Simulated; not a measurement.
# YFe2O4, PBE: a self-consistent calculation at fixed positions

Program: an electronic-structure code (development build), plane waves with its own PAW datasets. The cell is a known structure type with other elements put in, then strained and with its atoms displaced. It was generated, and needn't be a real material.

## Input

Lengths are in Å, energies in eV and positions fractional. Keys for the starting density, mixing and convergence are left out.

```yaml
crystal:
  lattice:
    - [3.492428, -0.029113, 0.017593]
    - [-1.712093, 1.050276, 8.574603]
    - [-1.721002, -3.020994, -0.017349]
  atoms:
    - { symbol: "Y", position: [0.993404, 0.994275, 0.99719] }
    - { symbol: Fe, position: [0.420384, 0.629277, 0.218711] }
    - { symbol: Fe, position: [0.561802, 0.358691, 0.779526] }
    - { symbol: O, position: [0.588964, 0.874072, 0.300299] }
    - { symbol: O, position: [0.406476, 0.112935, 0.700459] }
    - { symbol: O, position: [0.235414, 0.39446, 0.108503] }
    - { symbol: O, position: [0.707906, 0.601206, 0.847712] }
kpoints:
  mp_grid: { grid: [6, 2, 6], shift: [0.0, 0.0, 0.0] }
magnetization:
  spin_polarized: false
scf:
  occupations: { method: fermi_dirac }
  lower_state_search: "off"
hamiltonian:
  pseudopotentials: { kind: paw }
  xc: pbe
basis:
  ecutwfc: 420
```

## Result

- Free energy: -15080.7415 eV per cell, -2154.3916 eV per atom (its zero depends on the PAW datasets)
- Energy extrapolated to zero smearing: -15080.5694 eV per cell
- Valence electrons: 67
- k-points at the start of the run: 40
- Spin: not polarised

Electrons near each atom are the smooth valence density's integral over a sphere (radii in Å: Y 1.40, Fe 1.40, O 0.95). The spheres may overlap, only waves up to 11 Å⁻¹ are summed, and the values aren't ionic charges.

| Atom | Electrons |
|---|---|
| Y 1 | 9.09 |
| Fe 2 | 15.76 |
| Fe 3 | 15.65 |
| O 4 | 5.70 |
| O 5 | 5.70 |
| O 6 | 5.60 |
| O 7 | 5.60 |

Long-wave Fourier components of the smooth valence density, as its integral over the cell times exp(-iG·r), in electrons:

| h k l | d, Å | Re | Im |
|---|---|---|---|
| 0 1 0 | 8.580 | -10.9 | -0.18 |
| 0 2 0 | 4.290 | 7.43 | 0.41 |
| 1 -1 0 | 3.026 | 15.2 | 1.17 |
| 0 0 1 | 3.012 | 12.8 | 0.96 |
| 1 0 -1 | 2.989 | 14.5 | 0.62 |
| 1 0 0 | 2.971 | -23.5 | -1.15 |
| 0 1 -1 | 2.958 | -23.0 | -0.77 |
| 1 -1 -1 | 2.919 | -23.2 | -0.16 |
| 0 3 0 | 2.860 | 20.8 | 2.06 |
| 1 -2 0 | 2.749 | 12.5 | -1.88 |
| 0 1 1 | 2.739 | 13.4 | -0.28 |
| 1 1 -1 | 2.735 | 12.6 | 1.13 |
| 1 1 0 | 2.630 | 11.4 | 0.89 |
| 0 2 -1 | 2.621 | 12.2 | 1.43 |

This state isn't known to be the ground state.
